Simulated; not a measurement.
# CoN, r2SCAN +U: a self-consistent calculation at fixed positions

Program: an electronic-structure code (development build), plane waves with its own PAW datasets. The cell is a known structure type with other elements put in, at an estimated volume. It was generated, and needn't be a real material.

## Input

Lengths are in Å, energies in eV and positions fractional. Keys for the starting density, mixing and convergence are left out.

```yaml
crystal:
  lattice:
    - [0.0, 2.03196286, 2.03196286]
    - [2.03196286, 0.0, 2.03196286]
    - [2.03196286, 2.03196286, 0.0]
  atoms:
    - { symbol: Co, position: [0.0, 0.0, 0.0], spin: 4.0 }
    - { symbol: "N", position: [0.5, 0.5, 0.5] }
kpoints:
  mp_grid: { grid: [8, 8, 8], shift: [0.0, 0.0, 0.0] }
magnetization:
  spin_polarized: true
scf:
  occupations: { method: fermi_dirac }
hamiltonian:
  pseudopotentials: { kind: paw }
  xc: r2scan
  hubbard:
    projectors: all-electron-ortho-atomic
    sites: [{ species: Co, l: d, u_eff: 4.72 }]
basis:
  ecutwfc: 500
```

## Result

- Free energy: -5513.6198 eV per cell, -2756.8099 eV per atom (its zero depends on the PAW datasets)
- Energy extrapolated to zero smearing: -5513.6090 eV per cell
- Valence electrons: 22
- k-points at the start of the run: 260 (the crystal's symmetry wasn't imposed)
- Spin: collinear
- Total spin moment of the cell: about 2.0 μB

Electrons near each atom are the smooth valence density's integral over a sphere (radii in Å: Co 1.39, N 1.02). The spheres may overlap, only waves up to 11 Å⁻¹ are summed, and the values aren't ionic charges. The spin moments are the program's own, from other spheres that don't overlap.

| Atom | Electrons | Spin moment, μB |
|---|---|---|
| Co 1 | 17.08 | 2.25 |
| N 2 | 5.00 | -0.35 |

Eigenvalues of the Hubbard occupation matrices (spin up; spin down):

- Co 1 3d: 0.90 0.90 0.99 0.99 1.00; 0.07 0.20 0.20 0.99 0.99

Long-wave Fourier components of the smooth valence density, as its integral over the cell times exp(-iG·r), in electrons:

| h k l | d, Å | Re | Im |
|---|---|---|---|
| 0 0 1 | 2.346 | 8.12 | 0.00 |
| 0 1 0 | 2.346 | 8.17 | 0.00 |
| 1 0 0 | 2.346 | 8.12 | 0.00 |
| 1 1 1 | 2.346 | 8.12 | 0.00 |
| 0 1 1 | 2.032 | 11.8 | 0.00 |
| 1 0 1 | 2.032 | 11.8 | 0.00 |
| 1 1 0 | 2.032 | 11.8 | 0.00 |
| 1 2 1 | 1.437 | 7.72 | 0.00 |
| 2 1 1 | 1.437 | 7.54 | 0.00 |
| 0 1 -1 | 1.437 | 7.72 | 0.00 |
| 1 0 -1 | 1.437 | 7.54 | 0.00 |
| 1 1 2 | 1.437 | 7.54 | 0.00 |
| 1 -1 0 | 1.437 | 7.72 | 0.00 |
| 0 1 2 | 1.225 | 4.69 | 0.00 |

This state isn't known to be the ground state.
